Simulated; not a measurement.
# Cl6Ce2, PBE: a self-consistent calculation at fixed positions

Program: an electronic-structure code (development build), plane waves with its own PAW datasets. The cell is a known structure type with other elements put in, then strained and with its atoms displaced. It was generated, and needn't be a real material.

## Input

Lengths are in Å, energies in eV and positions fractional. Keys for the starting density, mixing and convergence are left out.

```yaml
crystal:
  lattice:
    - [3.914574, 6.706706, -0.009902]
    - [-3.762757, 6.619054, 0.025378]
    - [-0.019661, 0.00498, 4.275984]
  atoms:
    - { symbol: Cl, position: [0.283577, 0.085219, 0.222276] }
    - { symbol: Cl, position: [0.896798, 0.385496, 0.784909] }
    - { symbol: Cl, position: [0.626894, 0.284866, 0.230855] }
    - { symbol: Cl, position: [0.694448, 0.941444, 0.730062] }
    - { symbol: Cl, position: [0.100671, 0.6143, 0.194137] }
    - { symbol: Cl, position: [0.389573, 0.70993, 0.746992] }
    - { symbol: Ce, position: [0.653239, 0.665523, 0.235088] }
    - { symbol: Ce, position: [0.320731, 0.353895, 0.782921] }
kpoints:
  mp_grid: { grid: [3, 3, 4], shift: [0.0, 0.5, 0.5] }
magnetization:
  spin_polarized: false
scf:
  occupations: { method: fermi_dirac }
  lower_state_search: "off"
hamiltonian:
  pseudopotentials: { kind: paw }
  xc: pbe
basis:
  ecutwfc: 420
```

## Result

- Free energy: -19645.4017 eV per cell, -2455.6752 eV per atom (its zero depends on the PAW datasets)
- Energy extrapolated to zero smearing: -19645.0600 eV per cell
- Valence electrons: 66
- k-points at the start of the run: 18
- Spin: not polarised

Electrons near each atom are the smooth valence density's integral over a sphere (radii in Å: Cl 1.28, Ce 1.40). The spheres may overlap, only waves up to 11 Å⁻¹ are summed, and the values aren't ionic charges.

| Atom | Electrons |
|---|---|
| Cl 1 | 6.21 |
| Cl 2 | 6.22 |
| Cl 3 | 6.21 |
| Cl 4 | 6.19 |
| Cl 5 | 6.26 |
| Cl 6 | 6.24 |
| Ce 7 | 9.15 |
| Ce 8 | 9.19 |

Long-wave Fourier components of the smooth valence density, as its integral over the cell times exp(-iG·r), in electrons:

| h k l | d, Å | Re | Im |
|---|---|---|---|
| 1 0 0 | 6.718 | -12.0 | -0.42 |
| 1 1 0 | 6.662 | -8.76 | -0.44 |
| 0 1 0 | 6.586 | -11.4 | -0.40 |
| 0 0 1 | 4.276 | 5.77 | 0.17 |
| 2 1 0 | 3.883 | 2.56 | 1.92 |
| 1 -1 0 | 3.838 | 0.45 | 2.28 |
| 1 2 0 | 3.807 | 2.71 | 0.24 |
| 1 0 -1 | 3.618 | -1.66 | -1.91 |
| 1 1 1 | 3.602 | -4.93 | 0.26 |
| 0 1 1 | 3.601 | -0.09 | -1.77 |
| 1 0 1 | 3.596 | 3.36 | -1.74 |
| 1 1 -1 | 3.594 | 2.68 | 0.73 |
| 0 1 -1 | 3.571 | -5.64 | -0.86 |
| 2 0 0 | 3.359 | -9.01 | -1.88 |

This state isn't known to be the ground state.
